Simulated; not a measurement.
# Cu4Na4Te4, a composed functional: a self-consistent calculation at fixed positions

Program: an electronic-structure code (development build), plane waves with its own PAW datasets. The cell is strained, with displaced atoms. It was generated, and needn't be a real material.

## Input

Lengths are in Å, energies in eV and positions fractional. Keys for the starting density, mixing and convergence are left out.

```yaml
crystal:
  lattice:
    - [8.86067, 0.058068, -0.038186]
    - [0.029034, 4.41512, -0.000759]
    - [-0.030993, -0.001232, 7.131403]
  atoms:
    - { symbol: Cu, position: [0.376794, 0.266704, 0.497258] }
    - { symbol: Cu, position: [0.882212, 0.247354, 0.498062] }
    - { symbol: Cu, position: [0.121727, 0.757415, 0.501337] }
    - { symbol: Cu, position: [0.621522, 0.757438, 0.497281] }
    - { symbol: Na, position: [0.126714, 0.237588, 0.167449] }
    - { symbol: Na, position: [0.638197, 0.245831, 0.16488] }
    - { symbol: Na, position: [0.379868, 0.754285, 0.832266] }
    - { symbol: Na, position: [0.870085, 0.74414, 0.835379] }
    - { symbol: Te, position: [0.124949, 0.25344, 0.720819] }
    - { symbol: Te, position: [0.622798, 0.251245, 0.723491] }
    - { symbol: Te, position: [0.371507, 0.7577, 0.285708] }
    - { symbol: Te, position: [0.873438, 0.758537, 0.279787] }
kpoints:
  mp_grid: { grid: [2, 4, 3], shift: [0.0, 0.0, 0.0] }
magnetization:
  spin_polarized: false
scf:
  occupations: { method: fermi_dirac }
  lower_state_search: "off"
hamiltonian:
  pseudopotentials: { kind: paw }
  xc:
    exchange: { pbe: { weight: 1.0, kappa: 1.093, mu: 0.1879 } }
    correlation: { pbe: { weight: 1.0, beta: 0.069 } }
basis:
  ecutwfc: 420
```

## Result

- Free energy: -60209.4290 eV per cell, -5017.4524 eV per atom (its zero depends on the PAW datasets)
- Energy extrapolated to zero smearing: -60209.4250 eV per cell
- Valence electrons: 176
- k-points at the start of the run: 14
- Spin: not polarised

Electrons near each atom are the smooth valence density's integral over a sphere (radii in Å: Cu 1.40, Na 1.40, Te 1.40). The spheres may overlap, only waves up to 11 Å⁻¹ are summed, and the values aren't ionic charges.

| Atom | Electrons |
|---|---|
| Cu 1 | 18.45 |
| Cu 2 | 18.43 |
| Cu 3 | 18.45 |
| Cu 4 | 18.43 |
| Na 5 | 8.26 |
| Na 6 | 8.26 |
| Na 7 | 8.26 |
| Na 8 | 8.25 |
| Te 9 | 14.20 |
| Te 10 | 14.17 |
| Te 11 | 14.22 |
| Te 12 | 14.20 |

Long-wave Fourier components of the smooth valence density, as the integral over the cell of the density times exp(-iG·r), in electrons:

| h k l | d, Å | Re | Im |
|---|---|---|---|
| 1 0 0 | 8.860 | 0.48 | 0.04 |
| 0 0 1 | 7.131 | -66.3 | -0.50 |
| 1 0 -1 | 5.579 | -0.49 | 2.28 |
| 1 0 1 | 5.532 | 0.19 | 0.82 |
| 2 0 0 | 4.430 | 1.44 | 0.02 |
| 0 1 0 | 4.415 | 1.69 | 0.04 |
| 1 1 0 | 3.972 | 1.01 | -0.01 |
| 1 -1 0 | 3.931 | 1.57 | 1.86 |
| 2 0 -1 | 3.778 | -23.3 | -2.75 |
| 0 1 -1 | 3.754 | -18.6 | 1.42 |
| 0 1 1 | 3.753 | 18.7 | -2.86 |
| 2 0 1 | 3.748 | 15.6 | 1.55 |
| 0 0 2 | 3.566 | 8.17 | 2.44 |
| 1 1 -1 | 3.476 | -0.96 | -0.08 |

This state isn't known to be the ground state.
